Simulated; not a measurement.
# Ni2TiSn, PBE0: a self-consistent calculation at fixed positions

Program: an electronic-structure code (development build), plane waves with its own PAW datasets. The cell matches entry 1538588 of the Crystallography Open Database, at 1.008 times its volume per atom.

## Input

Lengths are in Å, energies in eV and positions fractional. Keys for the starting density, mixing and convergence are left out.

```yaml
crystal:
  lattice:
    - [0.0, 3.052546, 3.052546]
    - [3.052546, 0.0, 3.052546]
    - [3.052546, 3.052546, 0.0]
  atoms:
    - { symbol: Ni, position: [0.25, 0.25, 0.25], spin: 2.0 }
    - { symbol: Ni, position: [0.75, 0.75, 0.75], spin: -2.0 }
    - { symbol: Ti, position: [0.5, 0.5, 0.5], spin: 1.0 }
    - { symbol: Sn, position: [0.0, 0.0, 0.0], spin: 0.0 }
kpoints:
  mp_grid: { grid: [5, 5, 5], shift: [0, 0, 0] }
magnetization:
  spin_polarized: true
scf:
  occupations: { method: fermi_dirac }
hamiltonian:
  pseudopotentials: { kind: paw }
  xc: pbe0
basis:
  ecutwfc: 420
```

## Result

- Free energy: -20204.4787 eV per cell, -5051.1197 eV per atom (its zero depends on the PAW datasets)
- Energy extrapolated to zero smearing: -20204.4761 eV per cell
- Valence electrons: 62
- k-points at the start of the run: 10
- Spin: collinear
- Total spin moment of the cell: about 0.1 μB

Electrons near each atom are the smooth valence density's integral over a sphere (radii in Å: Ni 1.38, Ti 1.40, Sn 1.40). The spheres may overlap, only waves up to 11 Å⁻¹ are summed, and the values aren't ionic charges. The spin moments are the program's own, from other spheres that don't overlap.

| Atom | Electrons | Spin moment, μB |
|---|---|---|
| Ni 1 | 17.86 | -0.01 |
| Ni 2 | 17.86 | -0.01 |
| Ti 3 | 10.92 | 0.09 |
| Sn 4 | 12.59 | 0.00 |

Long-wave Fourier components of the smooth valence density, as its integral over the cell times exp(-iG·r), in electrons:

| h k l | d, Å | Re | Im |
|---|---|---|---|
| 1 1 1 | 3.525 | 1.14 | 0.00 |
| 0 0 1 | 3.525 | 1.14 | 0.00 |
| 0 1 0 | 3.525 | 1.14 | 0.00 |
| 1 0 0 | 3.525 | 1.14 | 0.00 |
| 0 1 1 | 3.053 | -12.1 | 0.00 |
| 1 0 1 | 3.053 | -12.1 | 0.00 |
| 1 1 0 | 3.053 | -12.1 | 0.00 |
| 1 1 2 | 2.159 | 33.3 | 0.00 |
| 1 -1 0 | 2.159 | 33.3 | 0.00 |
| 0 1 -1 | 2.159 | 33.3 | 0.00 |
| 1 0 -1 | 2.159 | 33.3 | 0.00 |
| 1 2 1 | 2.159 | 33.3 | 0.00 |
| 2 1 1 | 2.159 | 33.3 | 0.00 |
| 1 -1 1 | 1.841 | 0.41 | 0.00 |

This state isn't known to be the ground state.
